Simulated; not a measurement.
# Ga2Fe2Ho, r2SCAN: a self-consistent calculation at fixed positions

Program: an electronic-structure code (development build), plane waves with its own PAW datasets. The cell is a known structure type with other elements put in, then strained and with its atoms displaced. It was generated, and needn't be a real material.

## Input

Lengths are in Å, energies in eV and positions fractional. Keys for the starting density, mixing and convergence are left out.

```yaml
crystal:
  lattice:
    - [0.064308, 4.039955, -0.07637]
    - [3.828537, 0.064308, 0.082794]
    - [1.8358, 2.154171, -5.388662]
  atoms:
    - { symbol: Ga, position: [0.373213, 0.385876, 0.232514] }
    - { symbol: Ga, position: [0.598999, 0.640968, 0.755418] }
    - { symbol: Fe, position: [0.731367, 0.240829, 0.508276] }
    - { symbol: Fe, position: [0.259395, 0.763042, 0.492887] }
    - { symbol: Ho, position: [0.016369, 0.984407, 0.993187] }
kpoints:
  mp_grid: { grid: [5, 5, 4], shift: [0.0, 0.5, 0.5] }
magnetization:
  spin_polarized: false
scf:
  occupations: { method: fermi_dirac }
  lower_state_search: standard
hamiltonian:
  pseudopotentials: { kind: paw }
  xc: r2scan
basis:
  ecutwfc: 500
```

## Result

- Free energy: -27879.5140 eV per cell, -5575.9028 eV per atom (its zero depends on the PAW datasets)
- Energy extrapolated to zero smearing: -27879.2185 eV per cell
- Valence electrons: 79
- k-points at the start of the run: 50
- Spin: not polarised

Electrons near each atom are the smooth valence density's integral over a sphere (radii in Å: Ga 1.40, Fe 1.40, Ho 1.40). The spheres may overlap, only waves up to 11 Å⁻¹ are summed, and the values aren't ionic charges.

| Atom | Electrons |
|---|---|
| Ga 1 | 12.46 |
| Ga 2 | 12.55 |
| Fe 3 | 15.74 |
| Fe 4 | 15.72 |
| Ho 5 | 18.89 |

Long-wave Fourier components of the smooth valence density, as its integral over the cell times exp(-iG·r), in electrons:

| h k l | d, Å | Re | Im |
|---|---|---|---|
| 0 0 1 | 5.385 | -9.17 | 0.94 |
| 1 0 1 | 3.829 | 2.26 | -2.74 |
| 1 0 0 | 3.732 | -2.30 | -3.02 |
| 0 1 0 | 3.654 | 3.02 | 2.67 |
| 0 1 1 | 3.556 | -0.87 | 2.85 |
| 1 1 1 | 2.824 | 8.62 | 0.92 |
| 1 0 2 | 2.736 | 24.1 | 1.63 |
| 1 -1 0 | 2.730 | 7.73 | -0.46 |
| 0 0 2 | 2.693 | 16.7 | -0.38 |
| 0 1 -1 | 2.676 | 21.2 | -0.67 |
| 1 0 -1 | 2.632 | 25.0 | -1.19 |
| 0 1 2 | 2.563 | 20.9 | 2.12 |
| 1 1 0 | 2.506 | 32.8 | 0.29 |
| 1 1 2 | 2.497 | 33.3 | 1.25 |

This state isn't known to be the ground state.
